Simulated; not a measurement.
# SbCl6Rb2, r2SCAN: a self-consistent calculation at fixed positions

Program: an electronic-structure code (development build), plane waves with its own PAW datasets. The cell is strained, with displaced atoms. It was generated, and needn't be a real material.

## Input

Lengths are in Å, energies in eV and positions fractional. Keys for the starting density, mixing and convergence are left out.

```yaml
crystal:
  lattice:
    - [0.001448, 5.058025, 5.058119]
    - [5.046673, 0.01066, 5.048907]
    - [5.057022, 5.059161, 0.000312]
  atoms:
    - { symbol: Sb, position: [0.023872, 0.002772, 0.958037] }
    - { symbol: Cl, position: [0.791785, 0.208251, 0.227501] }
    - { symbol: Cl, position: [0.224381, 0.736633, 0.267747] }
    - { symbol: Cl, position: [0.236737, 0.770237, 0.756197] }
    - { symbol: Cl, position: [0.815309, 0.20694, 0.737992] }
    - { symbol: Cl, position: [0.24035, 0.251114, 0.748826] }
    - { symbol: Cl, position: [0.809561, 0.722194, 0.21957] }
    - { symbol: Rb, position: [0.227319, 0.265059, 0.260666] }
    - { symbol: Rb, position: [0.729113, 0.744079, 0.749513] }
kpoints:
  mp_grid: { grid: [3, 3, 3], shift: [0.0, 0.5, 0.0] }
magnetization:
  spin_polarized: false
scf:
  occupations: { method: fermi_dirac }
  lower_state_search: "off"
hamiltonian:
  pseudopotentials: { kind: paw }
  xc: r2scan
basis:
  ecutwfc: 500
```

## Result

- Free energy: -19568.4951 eV per cell, -2174.2772 eV per atom (its zero depends on the PAW datasets)
- Energy extrapolated to zero smearing: -19568.4527 eV per cell
- Valence electrons: 75
- k-points at the start of the run: 14
- Spin: not polarised

Electrons near each atom are the smooth valence density's integral over a sphere (radii in Å: Sb 1.40, Cl 1.28, Rb 1.40). The spheres may overlap, only waves up to 11 Å⁻¹ are summed, and the values aren't ionic charges.

| Atom | Electrons |
|---|---|
| Sb 1 | 13.52 |
| Cl 2 | 6.27 |
| Cl 3 | 6.23 |
| Cl 4 | 6.39 |
| Cl 5 | 6.41 |
| Cl 6 | 6.28 |
| Cl 7 | 6.26 |
| Rb 8 | 7.46 |
| Rb 9 | 7.44 |

Long-wave Fourier components of the smooth valence density, as the integral over the cell of the density times exp(-iG·r), in electrons:

| h k l | d, Å | Re | Im |
|---|---|---|---|
| 1 1 1 | 5.839 | 16.6 | 1.23 |
| 0 0 1 | 5.838 | 12.6 | 3.12 |
| 1 0 0 | 5.837 | 20.2 | -2.87 |
| 0 1 0 | 5.823 | 13.8 | 0.21 |
| 1 1 0 | 5.053 | 9.73 | -2.24 |
| 1 0 1 | 5.053 | 10.1 | 0.47 |
| 0 1 1 | 5.051 | 9.55 | 6.14 |
| 1 1 2 | 3.577 | 10.7 | 4.21 |
| 2 1 1 | 3.577 | 12.0 | 2.89 |
| 1 0 -1 | 3.576 | 10.8 | 0.15 |
| 0 1 -1 | 3.570 | 10.9 | -4.17 |
| 1 2 1 | 3.569 | 11.4 | 1.30 |
| 1 -1 0 | 3.568 | 12.1 | 2.03 |
| 2 1 2 | 3.050 | 6.92 | 1.84 |

This state isn't known to be the ground state.
